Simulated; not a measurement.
# Y4K4S8, r2SCAN: a self-consistent calculation at fixed positions

Program: an electronic-structure code (development build), plane waves with its own PAW datasets. The cell is a slab in vacuum. It was generated, and needn't be a real material.

## Input

Lengths are in Å, energies in eV and positions fractional. Keys for the starting density, mixing and convergence are left out.

```yaml
crystal:
  lattice:
    - [3.976296, 0.0, 0.0]
    - [-2.076067, 3.387771, 0.0]
    - [0.0, 0.0, 39.673813]
  atoms:
    - { symbol: "Y", position: [0.327802, 0.735432, 0.121312] }
    - { symbol: "Y", position: [0.933895, 0.957495, 0.306947] }
    - { symbol: "Y", position: [0.655951, 0.315168, 0.491486] }
    - { symbol: "Y", position: [0.248781, 0.583264, 0.677128] }
    - { symbol: K, position: [0.996754, 0.044072, 0.030438] }
    - { symbol: K, position: [0.670627, 0.30964, 0.221621] }
    - { symbol: K, position: [0.23329, 0.672302, 0.401901] }
    - { symbol: K, position: [0.90909, 0.906818, 0.590872] }
    - { symbol: S, position: [0.9549, 0.038487, 0.152577] }
    - { symbol: S, position: [0.540454, 0.259811, 0.339391] }
    - { symbol: S, position: [0.305341, 0.639981, 0.524861] }
    - { symbol: S, position: [0.860531, 0.842716, 0.71667] }
    - { symbol: S, position: [0.605158, 0.370166, 0.082174] }
    - { symbol: S, position: [0.237376, 0.624388, 0.26083] }
    - { symbol: S, position: [0.866328, 0.907635, 0.448998] }
    - { symbol: S, position: [0.498124, 0.209332, 0.639015] }
kpoints:
  mp_grid: { grid: [5, 5, 1], shift: [0.5, 0.5, 0.0] }
magnetization:
  spin_polarized: false
scf:
  occupations: { method: fermi_dirac, width: 0.0448 }
  lower_state_search: "off"
hamiltonian:
  pseudopotentials: { kind: paw }
  xc: r2scan
basis:
  ecutwfc: 500
```

## Result

- Free energy: -28885.4388 eV per cell, -1805.3399 eV per atom (its zero depends on the PAW datasets)
- Energy extrapolated to zero smearing: -28885.4286 eV per cell
- Valence electrons: 128
- k-points at the start of the run: 13
- Spin: not polarised

Electrons near each atom are the smooth valence density's integral over a sphere (radii in Å: Y 1.40, K 1.40, S 1.32). The spheres may overlap, only waves up to 11 Å⁻¹ are summed, and the values aren't ionic charges.

| Atom | Electrons |
|---|---|
| Y 1 | 8.96 |
| Y 2 | 8.87 |
| Y 3 | 8.89 |
| Y 4 | 8.86 |
| K 5 | 7.86 |
| K 6 | 8.00 |
| K 7 | 7.90 |
| K 8 | 7.90 |
| S 9 | 5.53 |
| S 10 | 5.53 |
| S 11 | 5.49 |
| S 12 | 5.27 |
| S 13 | 5.46 |
| S 14 | 5.45 |
| S 15 | 5.45 |
| S 16 | 5.50 |

Long-wave Fourier components of the smooth valence density, as its integral over the cell times exp(-iG·r), in electrons:

| h k l | d, Å | Re | Im |
|---|---|---|---|
| 0 0 1 | 39.674 | -27.8 | -28.8 |
| 0 0 2 | 19.837 | -0.56 | -28.2 |
| 0 0 3 | 13.225 | 9.93 | -9.99 |
| 0 0 4 | 9.918 | -1.48 | 0.53 |
| 0 0 5 | 7.935 | -21.0 | -12.2 |
| 0 0 6 | 6.612 | 7.70 | 3.97 |
| 0 0 7 | 5.668 | 3.47 | 2.13 |
| 0 0 8 | 4.959 | 4.09 | -0.26 |
| 0 0 9 | 4.408 | 1.96 | -9.56 |
| 0 0 10 | 3.967 | 11.7 | -14.3 |
| 0 0 11 | 3.607 | -25.0 | -7.33 |
| 1 -1 0 | 3.468 | 0.86 | 0.98 |
| 1 -1 1 | 3.455 | 1.24 | 8.04 |
| 1 -1 -1 | 3.455 | 6.63 | -3.69 |

This state isn't known to be the ground state.
